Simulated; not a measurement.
# C2Cl6F6Si2, PBEsol: a self-consistent calculation at fixed positions

Program: an electronic-structure code (development build), plane waves with its own PAW datasets. The cell is a slab in vacuum. It was generated, and needn't be a real material.

## Input

Lengths are in Å, energies in eV and positions fractional. Keys for the starting density, mixing and convergence are left out.

```yaml
crystal:
  lattice:
    - [6.043093, 0.0, 0.0]
    - [0.686328, 11.533296, 0.0]
    - [0.0, 0.0, 20.29864682]
  atoms:
    - { symbol: C, position: [0.254317, 0.615834, 0.49852051] }
    - { symbol: C, position: [0.76658, 0.908525, 0.49851912] }
    - { symbol: Cl, position: [0.204007, 0.376338, 0.41950166] }
    - { symbol: Cl, position: [0.812788, 0.129882, 0.41874713] }
    - { symbol: Cl, position: [0.82541, 0.14282, 0.57629758] }
    - { symbol: Cl, position: [0.215755, 0.394328, 0.58125288] }
    - { symbol: F, position: [0.032009, 0.632264, 0.49859221] }
    - { symbol: F, position: [0.983159, 0.891222, 0.50047994] }
    - { symbol: Cl, position: [0.649401, 0.43439, 0.49903073] }
    - { symbol: Cl, position: [0.361218, 0.088015, 0.49598335] }
    - { symbol: Si, position: [0.330171, 0.456057, 0.49821703] }
    - { symbol: Si, position: [0.691301, 0.074237, 0.49956252] }
    - { symbol: F, position: [0.321683, 0.662046, 0.44619024] }
    - { symbol: F, position: [0.687364, 0.851937, 0.44530554] }
    - { symbol: F, position: [0.692455, 0.858492, 0.55146611] }
    - { symbol: F, position: [0.338937, 0.66948, 0.55030089] }
kpoints:
  mp_grid: { grid: [3, 2, 1], shift: [0.5, 0.5, 0.0] }
magnetization:
  spin_polarized: false
scf:
  occupations: { method: fermi_dirac }
  lower_state_search: "off"
hamiltonian:
  pseudopotentials: { kind: paw }
  xc: pbesol
efield:
  axis: 3
  dipole_correction: true
  amplitude: -0.051
basis:
  ecutwfc: 420
```

## Result

- Free energy: -12909.1905 eV per cell, -806.8244 eV per atom (its zero depends on the PAW datasets)
- Energy extrapolated to zero smearing: -12909.1905 eV per cell
- Valence electrons: 100
- k-points at the start of the run: 3
- Spin: not polarised

Electrons near each atom are the smooth valence density's integral over a sphere (radii in Å: C 1.06, Cl 1.28, F 0.96, Si 1.40). The spheres may overlap, only waves up to 11 Å⁻¹ are summed, and the values aren't ionic charges.

| Atom | Electrons |
|---|---|
| C 1 | 6.01 |
| C 2 | 5.79 |
| Cl 3 | 6.29 |
| Cl 4 | 6.37 |
| Cl 5 | 6.34 |
| Cl 6 | 6.34 |
| F 7 | 6.86 |
| F 8 | 6.89 |
| Cl 9 | 6.37 |
| Cl 10 | 6.32 |
| Si 11 | 4.91 |
| Si 12 | 4.93 |
| F 13 | 6.95 |
| F 14 | 6.83 |
| F 15 | 6.89 |
| F 16 | 6.86 |

Long-wave Fourier components of the smooth valence density, as the integral over the cell of the density times exp(-iG·r), in electrons:

| h k l | d, Å | Re | Im |
|---|---|---|---|
| 0 0 1 | 20.299 | -93.8 | -0.81 |
| 0 1 0 | 11.533 | 0.59 | 9.21 |
| 0 0 2 | 10.149 | 77.0 | 1.36 |
| 0 1 1 | 10.028 | -0.77 | -10.9 |
| 0 1 -1 | 10.028 | -0.68 | -9.98 |
| 0 1 2 | 7.619 | 1.06 | 14.0 |
| 0 1 -2 | 7.619 | 1.01 | 12.7 |
| 0 0 3 | 6.766 | -54.4 | -1.49 |
| 1 0 0 | 6.032 | 0.19 | -0.22 |
| 0 1 3 | 5.836 | -1.27 | -16.7 |
| 0 1 -3 | 5.836 | -1.36 | -15.6 |
| 1 0 1 | 5.782 | 0.15 | 0.13 |
| 1 0 -1 | 5.782 | 0.00 | 0.12 |
| 0 2 0 | 5.767 | 3.10 | -0.72 |

This state isn't known to be the ground state.
